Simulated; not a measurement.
# Cu4S8Y4, r2SCAN +U: a self-consistent calculation at fixed positions

Program: an electronic-structure code (development build), plane waves with its own PAW datasets. The cell is disordered. It was generated, and needn't be a real material.

## Input

Lengths are in Å, energies in eV and positions fractional. Keys for the starting density, mixing and convergence are left out.

```yaml
crystal:
  lattice:
    - [6.838089, 0.267726, 0.098307]
    - [-0.357979, 7.562415, -0.191941]
    - [-0.895257, -2.420109, 7.500933]
  atoms:
    - { symbol: Cu, position: [0.932608, 0.41434, 0.34238] }
    - { symbol: Cu, position: [0.790375, 0.080647, 0.682519] }
    - { symbol: Cu, position: [0.655033, 0.694479, 0.357197] }
    - { symbol: Cu, position: [0.712707, 0.068192, 0.190025] }
    - { symbol: S, position: [0.157417, 0.225538, 0.75236] }
    - { symbol: S, position: [0.183092, 0.7614, 0.019339] }
    - { symbol: S, position: [0.363522, 0.227163, 0.513805] }
    - { symbol: S, position: [0.156849, 0.504448, 0.654668] }
    - { symbol: "Y", position: [0.463293, 0.827125, 0.766847] }
    - { symbol: "Y", position: [0.259964, 0.175689, 0.115834] }
    - { symbol: "Y", position: [0.090826, 0.880713, 0.405231] }
    - { symbol: "Y", position: [0.835838, 0.494053, 0.968298] }
    - { symbol: S, position: [0.635217, 0.462254, 0.559117] }
    - { symbol: S, position: [0.324164, 0.543825, 0.406468] }
    - { symbol: S, position: [0.99484, 0.807297, 0.750781] }
    - { symbol: S, position: [0.392126, 0.49495, 0.912124] }
kpoints:
  mp_grid: { grid: [3, 3, 3], shift: [0.5, 0.0, 0.5] }
magnetization:
  spin_polarized: false
scf:
  occupations: { method: fermi_dirac }
  lower_state_search: "off"
hamiltonian:
  pseudopotentials: { kind: paw }
  xc: r2scan
  hubbard: { projectors: atomic, sites: [{ species: Cu, l: d, u_eff: 2.32 }] }
basis:
  ecutwfc: 500
```

## Result

- Free energy: -49208.5716 eV per cell, -3075.5357 eV per atom (its zero depends on the PAW datasets)
- Energy extrapolated to zero smearing: -49208.4005 eV per cell
- Valence electrons: 168
- k-points at the start of the run: 14
- Spin: not polarised

Electrons near each atom are the smooth valence density's integral over a sphere (radii in Å: Cu 1.40, S 1.32, Y 1.40). The spheres may overlap, only waves up to 11 Å⁻¹ are summed, and the values aren't ionic charges.

| Atom | Electrons |
|---|---|
| Cu 1 | 18.17 |
| Cu 2 | 18.16 |
| Cu 3 | 18.12 |
| Cu 4 | 18.04 |
| S 5 | 5.29 |
| S 6 | 5.28 |
| S 7 | 5.22 |
| S 8 | 5.27 |
| Y 9 | 8.63 |
| Y 10 | 8.63 |
| Y 11 | 8.62 |
| Y 12 | 8.59 |
| S 13 | 5.15 |
| S 14 | 5.28 |
| S 15 | 5.17 |
| S 16 | 5.25 |

Eigenvalues of the Hubbard occupation matrices (for one spin):

- Cu 1 3d: 0.98 0.98 0.99 0.99 0.99
- Cu 2 3d: 0.98 0.99 0.99 0.99 1.00
- Cu 3 3d: 0.98 0.99 0.99 0.99 1.00
- Cu 4 3d: 0.99 0.99 0.99 0.99 1.00

Long-wave Fourier components of the smooth valence density, as its integral over the cell times exp(-iG·r), in electrons:

| h k l | d, Å | Re | Im |
|---|---|---|---|
| 0 0 1 | 7.452 | -20.3 | -13.7 |
| 0 1 0 | 7.159 | -0.14 | -2.76 |
| 1 0 0 | 6.794 | 9.28 | 28.1 |
| 0 1 -1 | 6.288 | 8.49 | -14.9 |
| 1 0 -1 | 5.351 | -18.5 | -8.67 |
| 1 -1 0 | 5.049 | -7.20 | 22.9 |
| 1 1 0 | 4.816 | -3.57 | -2.30 |
| 1 1 -1 | 4.760 | 12.5 | -12.6 |
| 1 0 1 | 4.744 | 10.7 | -11.6 |
| 0 1 1 | 4.483 | 8.06 | 4.69 |
| 1 -1 1 | 4.483 | -15.5 | -3.79 |
| 1 -1 -1 | 3.931 | -2.23 | -8.40 |
| 0 1 -2 | 3.861 | 4.17 | 44.6 |
| 0 2 -1 | 3.737 | 4.97 | -5.83 |

This state isn't known to be the ground state.
